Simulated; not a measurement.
# O8Al4Ca2, PBE: a self-consistent calculation at fixed positions

Program: an electronic-structure code (development build), plane waves with its own PAW datasets. The cell matches entry 1528679 of the Crystallography Open Database, at 1.019 times its volume per atom.

## Input

Lengths are in Å, energies in eV and positions fractional. Keys for the starting density, mixing and convergence are left out.

```yaml
crystal:
  lattice:
    - [5.590959, 0.0, 0.0]
    - [0.0, 3.786375, 0.0]
    - [-1.398585, 0.0, 6.961297]
  atoms:
    - { symbol: O, position: [0.6377, 0.25, 0.0746] }
    - { symbol: O, position: [0.3623, 0.75, 0.9254] }
    - { symbol: O, position: [0.1361, 0.25, 0.0713] }
    - { symbol: O, position: [0.8639, 0.75, 0.9287] }
    - { symbol: Al, position: [0.3434, 0.25, 0.8882] }
    - { symbol: Al, position: [0.6566, 0.75, 0.1118] }
    - { symbol: Ca, position: [0.7309, 0.25, 0.4273] }
    - { symbol: Ca, position: [0.2691, 0.75, 0.5727] }
    - { symbol: O, position: [0.5472, 0.25, 0.6968] }
    - { symbol: O, position: [0.4528, 0.75, 0.3032] }
    - { symbol: O, position: [0.0612, 0.25, 0.6934] }
    - { symbol: O, position: [0.9388, 0.75, 0.3066] }
    - { symbol: Al, position: [0.8454, 0.25, 0.871] }
    - { symbol: Al, position: [0.1546, 0.75, 0.129] }
kpoints:
  mp_grid: { grid: [4, 5, 3], shift: [0.0, 0.0, 0.5] }
magnetization:
  spin_polarized: false
scf:
  occupations: { method: fermi_dirac }
  lower_state_search: "off"
hamiltonian:
  pseudopotentials: { kind: paw }
  xc: pbe
basis:
  ecutwfc: 420
```

## Result

- Free energy: -10345.6514 eV per cell, -738.9751 eV per atom (its zero depends on the PAW datasets)
- Energy extrapolated to zero smearing: -10345.6514 eV per cell
- Valence electrons: 80
- k-points at the start of the run: 21
- Spin: not polarised

Electrons near each atom are the smooth valence density's integral over a sphere (radii in Å: O 0.95, Al 1.40, Ca 1.40). The spheres may overlap, only waves up to 11 Å⁻¹ are summed, and the values aren't ionic charges.

| Atom | Electrons |
|---|---|
| O 1 | 5.91 |
| O 2 | 5.91 |
| O 3 | 5.89 |
| O 4 | 5.89 |
| Al 5 | 4.01 |
| Al 6 | 4.01 |
| Ca 7 | 8.60 |
| Ca 8 | 8.60 |
| O 9 | 5.79 |
| O 10 | 5.79 |
| O 11 | 5.79 |
| O 12 | 5.79 |
| Al 13 | 3.67 |
| Al 14 | 3.67 |

Long-wave Fourier components of the smooth valence density, as the integral over the cell of the density times exp(-iG·r), in electrons:

| h k l | d, Å | Re | Im |
|---|---|---|---|
| 0 0 1 | 6.961 | 3.54 | 0.00 |
| 1 0 0 | 5.481 | -2.12 | 0.00 |
| 1 0 -1 | 4.790 | -5.90 | 0.00 |
| 1 0 1 | 3.945 | 8.34 | 0.00 |
| 0 0 2 | 3.481 | 4.49 | 0.00 |
| 0 1 1 | 3.326 | 6.14 | 0.00 |
| 0 1 -1 | 3.326 | -6.14 | 0.00 |
| 1 0 -2 | 3.241 | 9.58 | 0.00 |
| 1 1 0 | 3.115 | 10.9 | 0.00 |
| 1 -1 0 | 3.115 | -10.9 | 0.00 |
| 1 1 -1 | 2.970 | -10.3 | 0.00 |
| 1 -1 -1 | 2.970 | 10.3 | 0.00 |
| 2 0 -1 | 2.741 | 1.09 | 0.00 |
| 2 0 0 | 2.741 | 0.27 | 0.00 |

This state isn't known to be the ground state.
